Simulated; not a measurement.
# Rh4Ge4La2, PBE: a self-consistent calculation at fixed positions

Program: an electronic-structure code (development build), plane waves with its own PAW datasets. The cell is a known structure type with other elements put in, at an estimated volume. It was generated, and needn't be a real material.

## Input

Lengths are in Å, energies in eV and positions fractional. Keys for the starting density, mixing and convergence are left out.

```yaml
crystal:
  lattice:
    - [4.187084, 0.0, 0.0]
    - [0.0, 4.187084, 0.0]
    - [0.0, 0.0, 9.964074]
  atoms:
    - { symbol: Rh, position: [0.0, 0.0, 0.0] }
    - { symbol: Rh, position: [0.5, 0.5, 0.0] }
    - { symbol: Ge, position: [0.0, 0.5, 0.86] }
    - { symbol: Ge, position: [0.5, 0.0, 0.14] }
    - { symbol: La, position: [0.0, 0.5, 0.26] }
    - { symbol: La, position: [0.5, 0.0, 0.74] }
    - { symbol: Ge, position: [0.0, 0.0, 0.5] }
    - { symbol: Ge, position: [0.5, 0.5, 0.5] }
    - { symbol: Rh, position: [0.0, 0.5, 0.63] }
    - { symbol: Rh, position: [0.5, 0.0, 0.37] }
kpoints:
  mp_grid: { grid: [4, 4, 2], shift: [0.5, 0.5, 0.5] }
magnetization:
  spin_polarized: false
scf:
  occupations: { method: fermi_dirac }
  lower_state_search: "off"
hamiltonian:
  pseudopotentials: { kind: paw }
  xc: pbe
basis:
  ecutwfc: 420
```

## Result

- Free energy: -55299.8492 eV per cell, -5529.9849 eV per atom (its zero depends on the PAW datasets)
- Energy extrapolated to zero smearing: -55299.7572 eV per cell
- Valence electrons: 146
- k-points at the start of the run: 3
- Spin: not polarised

Electrons near each atom are the smooth valence density's integral over a sphere (radii in Å: Rh 1.40, Ge 1.40, La 1.40). The spheres may overlap, only waves up to 11 Å⁻¹ are summed, and the values aren't ionic charges.

| Atom | Electrons |
|---|---|
| Rh 1 | 16.42 |
| Rh 2 | 16.42 |
| Ge 3 | 13.51 |
| Ge 4 | 13.51 |
| La 5 | 8.31 |
| La 6 | 8.31 |
| Ge 7 | 13.40 |
| Ge 8 | 13.40 |
| Rh 9 | 16.75 |
| Rh 10 | 16.75 |

Long-wave Fourier components of the smooth valence density, as the integral over the cell of the density times exp(-iG·r), in electrons:

| h k l | d, Å | Re | Im |
|---|---|---|---|
| 0 0 1 | 9.964 | -0.71 | 0.00 |
| 0 0 2 | 4.982 | 31.6 | 0.00 |
| 0 1 1 | 3.860 | 0.00 | -24.1 |
| 0 1 -1 | 3.860 | 0.00 | 24.1 |
| 1 0 1 | 3.860 | 0.00 | 24.1 |
| 1 0 -1 | 3.860 | 0.00 | -24.1 |
| 0 0 3 | 3.321 | 4.72 | 0.00 |
| 0 1 2 | 3.205 | 0.00 | 1.79 |
| 0 1 -2 | 3.205 | 0.00 | -1.79 |
| 1 0 2 | 3.205 | 0.00 | -1.79 |
| 1 0 -2 | 3.205 | 0.00 | 1.79 |
| 1 1 0 | 2.961 | -7.84 | 0.00 |
| 1 -1 0 | 2.961 | -7.84 | 0.00 |
| 1 1 1 | 2.838 | 4.16 | 0.00 |

This state isn't known to be the ground state.
